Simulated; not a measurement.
# Ga2Br2Zr2, a composed functional: a self-consistent calculation at fixed positions

Program: an electronic-structure code (development build), plane waves with its own PAW datasets. The cell is a known structure type with other elements put in, at an estimated volume. It was generated, and needn't be a real material.

## Input

Lengths are in Å, energies in eV and positions fractional. Keys for the starting density, mixing and convergence are left out.

```yaml
crystal:
  lattice:
    - [3.7442, 0.0, 0.0]
    - [0.0, 3.7442, 0.0]
    - [0.0, 0.0, 8.637283]
  atoms:
    - { symbol: Ga, position: [0.0, 0.0, 0.0] }
    - { symbol: Ga, position: [0.5, 0.5, 0.0] }
    - { symbol: Br, position: [0.5, 0.0, 0.6219] }
    - { symbol: Br, position: [0.0, 0.5, 0.3781] }
    - { symbol: Zr, position: [0.5, 0.0, 0.2574] }
    - { symbol: Zr, position: [0.0, 0.5, 0.7426] }
kpoints:
  mp_grid: { grid: [5, 5, 2], shift: [0.5, 0.5, 0.0] }
magnetization:
  spin_polarized: false
scf:
  occupations: { method: cold, width: 0.0234 }
  lower_state_search: "off"
hamiltonian:
  pseudopotentials: { kind: paw }
  xc: { exchange: { pbe: 0.46, b88: 0.54 }, correlation: lyp }
basis:
  ecutwfc: 420
```

## Result

- Free energy: -21538.5942 eV per cell, -3589.7657 eV per atom (its zero depends on the PAW datasets)
- Energy extrapolated to zero smearing: -21538.5944 eV per cell
- Valence electrons: 64
- k-points at the start of the run: 12
- Spin: not polarised

Electrons near each atom are the smooth valence density's integral over a sphere (radii in Å: Ga 1.40, Br 1.40, Zr 1.40). The spheres may overlap, only waves up to 11 Å⁻¹ are summed, and the values aren't ionic charges.

| Atom | Electrons |
|---|---|
| Ga 1 | 12.28 |
| Ga 2 | 12.28 |
| Br 3 | 6.27 |
| Br 4 | 6.27 |
| Zr 5 | 10.02 |
| Zr 6 | 10.02 |

Long-wave Fourier components of the smooth valence density, as its integral over the cell times exp(-iG·r), in electrons:

| h k l | d, Å | Re | Im |
|---|---|---|---|
| 0 0 1 | 8.637 | 14.8 | 0.00 |
| 0 0 2 | 4.319 | 5.45 | 0.00 |
| 0 1 1 | 3.435 | 0.00 | -8.80 |
| 0 1 -1 | 3.435 | 0.00 | 8.80 |
| 1 0 1 | 3.435 | 0.00 | 8.80 |
| 1 0 -1 | 3.435 | 0.00 | -8.80 |
| 0 0 3 | 2.879 | 22.5 | 0.00 |
| 0 1 2 | 2.829 | 0.00 | -4.18 |
| 0 1 -2 | 2.829 | 0.00 | 4.18 |
| 1 0 2 | 2.829 | 0.00 | 4.18 |
| 1 0 -2 | 2.829 | 0.00 | -4.18 |
| 1 1 0 | 2.647 | 2.42 | 0.00 |
| 1 -1 0 | 2.647 | 2.42 | 0.00 |
| 1 1 1 | 2.531 | 19.8 | 0.00 |

This state isn't known to be the ground state.
